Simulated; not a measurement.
# NaCd4P3, a composed functional: a self-consistent calculation at fixed positions

Program: an electronic-structure code (development build), plane waves with its own PAW datasets. The cell is a known structure type with other elements put in, then strained and with its atoms displaced. It was generated, and needn't be a real material.

## Input

Lengths are in Å, energies in eV and positions fractional. Keys for the starting density, mixing and convergence are left out.

```yaml
crystal:
  lattice:
    - [2.242305, 3.796187, -0.01935]
    - [-2.06384, 3.69315, -0.027406]
    - [-0.039185, -2.564481, 11.055498]
  atoms:
    - { symbol: Na, position: [0.510226, 0.507375, 0.487429] }
    - { symbol: Cd, position: [0.093455, 0.110931, 0.281195] }
    - { symbol: Cd, position: [0.892058, 0.91401, 0.717295] }
    - { symbol: Cd, position: [0.310736, 0.278043, 0.888382] }
    - { symbol: Cd, position: [0.697396, 0.709631, 0.09548] }
    - { symbol: P, position: [0.236238, 0.218481, 0.664637] }
    - { symbol: P, position: [0.796131, 0.783902, 0.340874] }
    - { symbol: P, position: [0.025798, 0.989083, 0.002292] }
kpoints:
  mp_grid: { grid: [5, 5, 2], shift: [0.0, 0.5, 0.0] }
magnetization:
  spin_polarized: false
scf:
  occupations: { method: gaussian, width: 0.1487 }
  lower_state_search: "off"
hamiltonian:
  pseudopotentials: { kind: paw }
  xc: { exchange: rpw86, correlation: none }
basis:
  ecutwfc: 420
```

## Result

- Free energy: -36669.7833 eV per cell, -4583.7229 eV per atom (its zero depends on the PAW datasets)
- Energy extrapolated to zero smearing: -36669.7828 eV per cell
- Valence electrons: 104
- k-points at the start of the run: 26
- Spin: not polarised

Electrons near each atom are the smooth valence density's integral over a sphere (radii in Å: Na 1.40, Cd 1.40, P 1.39). The spheres may overlap, only waves up to 11 Å⁻¹ are summed, and the values aren't ionic charges.

| Atom | Electrons |
|---|---|
| Na 1 | 8.25 |
| Cd 2 | 18.83 |
| Cd 3 | 18.84 |
| Cd 4 | 18.79 |
| Cd 5 | 18.75 |
| P 6 | 4.60 |
| P 7 | 4.55 |
| P 8 | 4.50 |

Long-wave Fourier components of the smooth valence density, as its integral over the cell times exp(-iG·r), in electrons:

| h k l | d, Å | Re | Im |
|---|---|---|---|
| 0 0 1 | 11.039 | 14.0 | 0.84 |
| 0 0 2 | 5.520 | -14.7 | 1.91 |
| 1 0 0 | 3.783 | 10.6 | 1.30 |
| 1 1 -1 | 3.723 | 12.5 | 0.43 |
| 1 0 -1 | 3.715 | -8.14 | 1.47 |
| 0 0 3 | 3.680 | 6.99 | -3.55 |
| 1 1 0 | 3.639 | -11.0 | -1.14 |
| 0 1 0 | 3.629 | 14.5 | -1.64 |
| 0 1 -1 | 3.576 | -5.88 | -1.47 |
| 1 0 1 | 3.457 | -0.22 | -1.61 |
| 1 1 -2 | 3.425 | 2.10 | -2.23 |
| 0 1 1 | 3.332 | 3.59 | 2.89 |
| 1 0 -2 | 3.306 | -56.9 | 3.59 |
| 1 1 1 | 3.240 | -57.3 | -1.47 |

This state isn't known to be the ground state.
